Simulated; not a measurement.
# Sm2Se8Ge2K2, PBE: a self-consistent calculation at fixed positions

Program: an electronic-structure code (development build), plane waves with its own PAW datasets. The cell is strained, with displaced atoms. It was generated, and needn't be a real material.

## Input

Lengths are in Å, energies in eV and positions fractional. Keys for the starting density, mixing and convergence are left out.

```yaml
crystal:
  lattice:
    - [6.697793, -0.018665, 0.000379]
    - [-0.019269, 6.859977, -0.010543]
    - [-2.770135, -0.005109, 8.429243]
  atoms:
    - { symbol: Sm, position: [0.259085, 0.319535, 0.44856] }
    - { symbol: Sm, position: [0.733194, 0.800639, 0.548153] }
    - { symbol: Se, position: [0.486331, 0.030832, 0.702984] }
    - { symbol: Se, position: [0.529895, 0.528092, 0.285957] }
    - { symbol: Se, position: [0.515935, 0.528515, 0.726743] }
    - { symbol: Se, position: [0.448586, 0.01598, 0.254117] }
    - { symbol: Ge, position: [0.283348, 0.767685, 0.681265] }
    - { symbol: Ge, position: [0.702813, 0.25051, 0.316158] }
    - { symbol: Se, position: [0.910639, 0.255328, 0.145831] }
    - { symbol: Se, position: [0.123925, 0.779413, 0.849845] }
    - { symbol: Se, position: [0.083386, 0.726739, 0.426848] }
    - { symbol: Se, position: [0.918322, 0.191415, 0.569501] }
    - { symbol: K, position: [0.756782, 0.784275, 0.060644] }
    - { symbol: K, position: [0.242772, 0.27932, 0.928149] }
kpoints:
  mp_grid: { grid: [3, 3, 2], shift: [0.0, 0.5, 0.5] }
magnetization:
  spin_polarized: false
scf:
  occupations: { method: fermi_dirac }
  lower_state_search: "off"
hamiltonian:
  pseudopotentials: { kind: paw }
  xc: pbe
basis:
  ecutwfc: 420
```

## Result

- Free energy: -71912.0414 eV per cell, -5136.5744 eV per atom (its zero depends on the PAW datasets)
- Energy extrapolated to zero smearing: -71911.2428 eV per cell
- Valence electrons: 206
- k-points at the start of the run: 9
- Spin: not polarised

Electrons near each atom are the smooth valence density's integral over a sphere (radii in Å: Sm 1.40, Se 1.40, Ge 1.40, K 1.40). The spheres may overlap, only waves up to 11 Å⁻¹ are summed, and the values aren't ionic charges.

| Atom | Electrons |
|---|---|
| Sm 1 | 13.63 |
| Sm 2 | 13.63 |
| Se 3 | 15.21 |
| Se 4 | 15.22 |
| Se 5 | 15.22 |
| Se 6 | 15.09 |
| Ge 7 | 13.88 |
| Ge 8 | 13.48 |
| Se 9 | 15.05 |
| Se 10 | 15.31 |
| Se 11 | 15.18 |
| Se 12 | 15.17 |
| K 13 | 7.81 |
| K 14 | 7.81 |

Long-wave Fourier components of the smooth valence density, as its integral over the cell times exp(-iG·r), in electrons:

| h k l | d, Å | Re | Im |
|---|---|---|---|
| 0 0 1 | 8.429 | -43.0 | -0.35 |
| 0 1 0 | 6.860 | 5.61 | 1.94 |
| 1 0 0 | 6.363 | -16.9 | -4.63 |
| 1 0 -1 | 6.071 | -19.9 | 0.20 |
| 0 1 -1 | 5.329 | 33.2 | -9.24 |
| 0 1 1 | 5.313 | -32.8 | 5.77 |
| 1 -1 0 | 4.680 | -11.4 | 4.13 |
| 1 1 0 | 4.651 | 19.2 | 0.42 |
| 1 -1 -1 | 4.555 | -0.03 | -9.19 |
| 1 1 -1 | 4.538 | 0.15 | -15.6 |
| 1 0 1 | 4.454 | 29.1 | -2.16 |
| 0 0 2 | 4.215 | -27.2 | -3.71 |
| 1 0 -2 | 4.163 | 27.2 | 0.77 |
| 1 -1 1 | 3.746 | 0.39 | -3.59 |

This state isn't known to be the ground state.
